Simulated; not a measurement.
# ZrSi3, BLYP: a self-consistent calculation at fixed positions

Program: an electronic-structure code (development build), plane waves with its own PAW datasets. The cell is a known structure type with other elements put in, at an estimated volume. It was generated, and needn't be a real material.

## Input

Lengths are in Å, energies in eV and positions fractional. Keys for the starting density, mixing and convergence are left out.

```yaml
crystal:
  lattice:
    - [0.0, 3.684738, 0.0]
    - [3.684738, 0.0, 0.0]
    - [1.842369, 1.842369, -4.265431]
  atoms:
    - { symbol: Zr, position: [0.0, 0.0, 0.0] }
    - { symbol: Si, position: [0.5, 0.5, 0.0] }
    - { symbol: Si, position: [0.25, 0.75, 0.5] }
    - { symbol: Si, position: [0.75, 0.25, 0.5] }
kpoints:
  mp_grid: { grid: [5, 5, 4], shift: [0.0, 0.0, 0.0] }
magnetization:
  spin_polarized: false
scf:
  occupations: { method: fermi_dirac }
  lower_state_search: "off"
hamiltonian:
  pseudopotentials: { kind: paw }
  xc: blyp
basis:
  ecutwfc: 420
```

## Result

- Free energy: -6113.7620 eV per cell, -1528.4405 eV per atom (its zero depends on the PAW datasets)
- Energy extrapolated to zero smearing: -6113.7275 eV per cell
- Valence electrons: 24
- k-points at the start of the run: 33
- Spin: not polarised

Electrons near each atom are the smooth valence density's integral over a sphere (radii in Å: Zr 1.40, Si 1.40). The spheres may overlap, only waves up to 11 Å⁻¹ are summed, and the values aren't ionic charges.

| Atom | Electrons |
|---|---|
| Zr 1 | 10.52 |
| Si 2 | 3.71 |
| Si 3 | 3.61 |
| Si 4 | 3.61 |

Long-wave Fourier components of the smooth valence density, as its integral over the cell times exp(-iG·r), in electrons:

| h k l | d, Å | Re | Im |
|---|---|---|---|
| 0 0 1 | 4.265 | 6.14 | 0.00 |
| 0 1 0 | 3.383 | 5.36 | 0.00 |
| 0 1 1 | 3.383 | 5.36 | 0.00 |
| 1 0 0 | 3.383 | 5.36 | 0.00 |
| 1 0 1 | 3.383 | 5.36 | 0.00 |
| 1 1 1 | 2.606 | 4.26 | 0.00 |
| 1 -1 0 | 2.606 | 4.27 | 0.00 |
| 0 1 2 | 2.251 | 3.56 | 0.00 |
| 0 1 -1 | 2.251 | 3.56 | 0.00 |
| 1 0 2 | 2.251 | 3.56 | 0.00 |
| 1 0 -1 | 2.251 | 3.56 | 0.00 |
| 1 1 0 | 2.224 | 4.60 | 0.00 |
| 1 1 2 | 2.224 | 4.61 | 0.00 |
| 1 -1 1 | 2.224 | 4.61 | 0.00 |

This state isn't known to be the ground state.
